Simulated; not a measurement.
# B3NaBa4N6Fe, PBE: a self-consistent calculation at fixed positions

Program: an electronic-structure code (development build), plane waves with its own PAW datasets. The cell is a crystal's, with a point defect. It was generated, and needn't be a real material.

## Input

Lengths are in Å, energies in eV and positions fractional. Keys for the starting density, mixing and convergence are left out.

```yaml
crystal:
  lattice:
    - [-4.05744, 4.053968, 4.015831]
    - [4.059114, -4.041451, 4.004988]
    - [4.021468, 4.00548, -4.003314]
  atoms:
    - { symbol: B, position: [0.012451, 0.49049, 0.500872] }
    - { symbol: B, position: [0.497202, 0.00276, 0.499807] }
    - { symbol: B, position: [0.516643, 0.508868, 0.009849] }
    - { symbol: Na, position: [0.995408, 0.00044, 0.000119] }
    - { symbol: Ba, position: [0.500837, 0.506097, 0.502337] }
    - { symbol: Ba, position: [0.511258, 0.988511, 0.997701] }
    - { symbol: Ba, position: [0.99791, 0.998154, 0.500473] }
    - { symbol: Ba, position: [0.998241, 0.504419, 0.991836] }
    - { symbol: "N", position: [0.992881, 0.328644, 0.326804] }
    - { symbol: "N", position: [0.33027, 0.989734, 0.326273] }
    - { symbol: "N", position: [0.012988, 0.671998, 0.679404] }
    - { symbol: "N", position: [0.66135, 0.011977, 0.669772] }
    - { symbol: "N", position: [0.326866, 0.337494, 0.003173] }
    - { symbol: "N", position: [0.658046, 0.649953, 0.998313] }
    - { symbol: Fe, position: [0.490835, 0.692083, 0.205725] }
kpoints:
  mp_grid: { grid: [3, 3, 3], shift: [0.0, 0.0, 0.5] }
magnetization:
  spin_polarized: false
scf:
  occupations: { method: fermi_dirac }
  lower_state_search: "off"
hamiltonian:
  pseudopotentials: { kind: paw }
  xc: pbe
basis:
  ecutwfc: 420
```

## Result

- Free energy: -32543.2659 eV per cell, -2169.5511 eV per atom (its zero depends on the PAW datasets)
- Energy extrapolated to zero smearing: -32543.1203 eV per cell
- Valence electrons: 104
- k-points at the start of the run: 14
- Spin: not polarised

Electrons near each atom are the smooth valence density's integral over a sphere (radii in Å: B 1.15, Na 1.40, Ba 1.40, N 1.02, Fe 1.40). The spheres may overlap, only waves up to 11 Å⁻¹ are summed, and the values aren't ionic charges.

| Atom | Electrons |
|---|---|
| B 1 | 4.26 |
| B 2 | 4.64 |
| B 3 | 5.57 |
| Na 4 | 8.26 |
| Ba 5 | 7.43 |
| Ba 6 | 7.43 |
| Ba 7 | 7.41 |
| Ba 8 | 7.44 |
| N 9 | 5.11 |
| N 10 | 5.04 |
| N 11 | 4.90 |
| N 12 | 5.07 |
| N 13 | 4.96 |
| N 14 | 5.29 |
| Fe 15 | 16.41 |

Long-wave Fourier components of the smooth valence density, as its integral over the cell times exp(-iG·r), in electrons:

| h k l | d, Å | Re | Im |
|---|---|---|---|
| 1 -1 0 | 5.732 | 9.24 | 15.2 |
| 1 0 0 | 5.694 | -8.77 | -0.41 |
| 0 1 0 | 5.694 | 0.21 | 14.4 |
| 1 0 -1 | 5.691 | 2.59 | -13.5 |
| 0 0 1 | 5.681 | 10.4 | -13.5 |
| 0 1 -1 | 5.676 | -9.36 | -0.36 |
| 1 -1 -1 | 4.040 | -7.06 | 8.39 |
| 1 -1 1 | 4.030 | 17.9 | -0.92 |
| 1 1 -1 | 4.010 | 18.1 | 1.99 |
| 2 -1 -1 | 3.304 | 4.18 | -7.17 |
| 2 -1 0 | 3.302 | -8.86 | -12.0 |
| 1 -2 0 | 3.302 | 1.76 | -6.99 |
| 1 -2 1 | 3.296 | -11.0 | -8.78 |
| 2 0 -1 | 3.289 | -4.72 | 10.9 |

This state isn't known to be the ground state.
